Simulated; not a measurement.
# Ti2Cl2O2, PBE: a self-consistent calculation at fixed positions

Program: an electronic-structure code (development build), plane waves with its own PAW datasets. The cell is strained, with displaced atoms. It was generated, and needn't be a real material.

## Input

Lengths are in Å, energies in eV and positions fractional. Keys for the starting density, mixing and convergence are left out.

```yaml
crystal:
  lattice:
    - [3.898465, 0.029231, 0.046425]
    - [0.026069, 3.434344, -0.025714]
    - [0.098363, -0.061091, 8.485443]
  atoms:
    - { symbol: Ti, position: [0.999748, 0.469783, 0.114864] }
    - { symbol: Ti, position: [0.514782, 0.96562, 0.87851] }
    - { symbol: Cl, position: [0.978915, 0.003423, 0.296555] }
    - { symbol: Cl, position: [0.426839, 0.495431, 0.708951] }
    - { symbol: O, position: [0.964312, 0.986713, 0.946745] }
    - { symbol: O, position: [0.487613, 0.542867, 0.053872] }
kpoints:
  mp_grid: { grid: [5, 5, 2], shift: [0.0, 0.0, 0.5] }
magnetization:
  spin_polarized: false
scf:
  occupations: { method: fermi_dirac }
  lower_state_search: "off"
hamiltonian:
  pseudopotentials: { kind: paw }
  xc: pbe
basis:
  ecutwfc: 420
```

## Result

- Free energy: -8301.0510 eV per cell, -1383.5085 eV per atom (its zero depends on the PAW datasets)
- Energy extrapolated to zero smearing: -8300.9414 eV per cell
- Valence electrons: 50
- k-points at the start of the run: 25
- Spin: not polarised

Electrons near each atom are the smooth valence density's integral over a sphere (radii in Å: Ti 1.40, Cl 1.28, O 0.95). The spheres may overlap, only waves up to 11 Å⁻¹ are summed, and the values aren't ionic charges.

| Atom | Electrons |
|---|---|
| Ti 1 | 11.25 |
| Ti 2 | 11.48 |
| Cl 3 | 6.33 |
| Cl 4 | 6.37 |
| O 5 | 5.72 |
| O 6 | 5.70 |

Long-wave Fourier components of the smooth valence density, as its integral over the cell times exp(-iG·r), in electrons:

| h k l | d, Å | Re | Im |
|---|---|---|---|
| 0 0 1 | 8.483 | 23.7 | 0.36 |
| 0 0 2 | 4.242 | 1.28 | 0.34 |
| 1 0 0 | 3.897 | 0.34 | 0.10 |
| 1 0 1 | 3.574 | 1.30 | -14.1 |
| 1 0 -1 | 3.510 | -1.44 | 16.9 |
| 0 1 0 | 3.434 | 0.12 | 1.71 |
| 0 1 -1 | 3.200 | 1.57 | -3.94 |
| 0 1 1 | 3.167 | -1.96 | 7.35 |
| 1 0 2 | 2.904 | -2.03 | -3.92 |
| 1 0 -2 | 2.837 | 2.72 | 6.80 |
| 0 0 3 | 2.828 | 0.76 | -0.77 |
| 0 1 -2 | 2.689 | 1.87 | -19.8 |
| 0 1 2 | 2.650 | -2.45 | 21.8 |
| 1 1 0 | 2.596 | 0.33 | -0.01 |

This state isn't known to be the ground state.
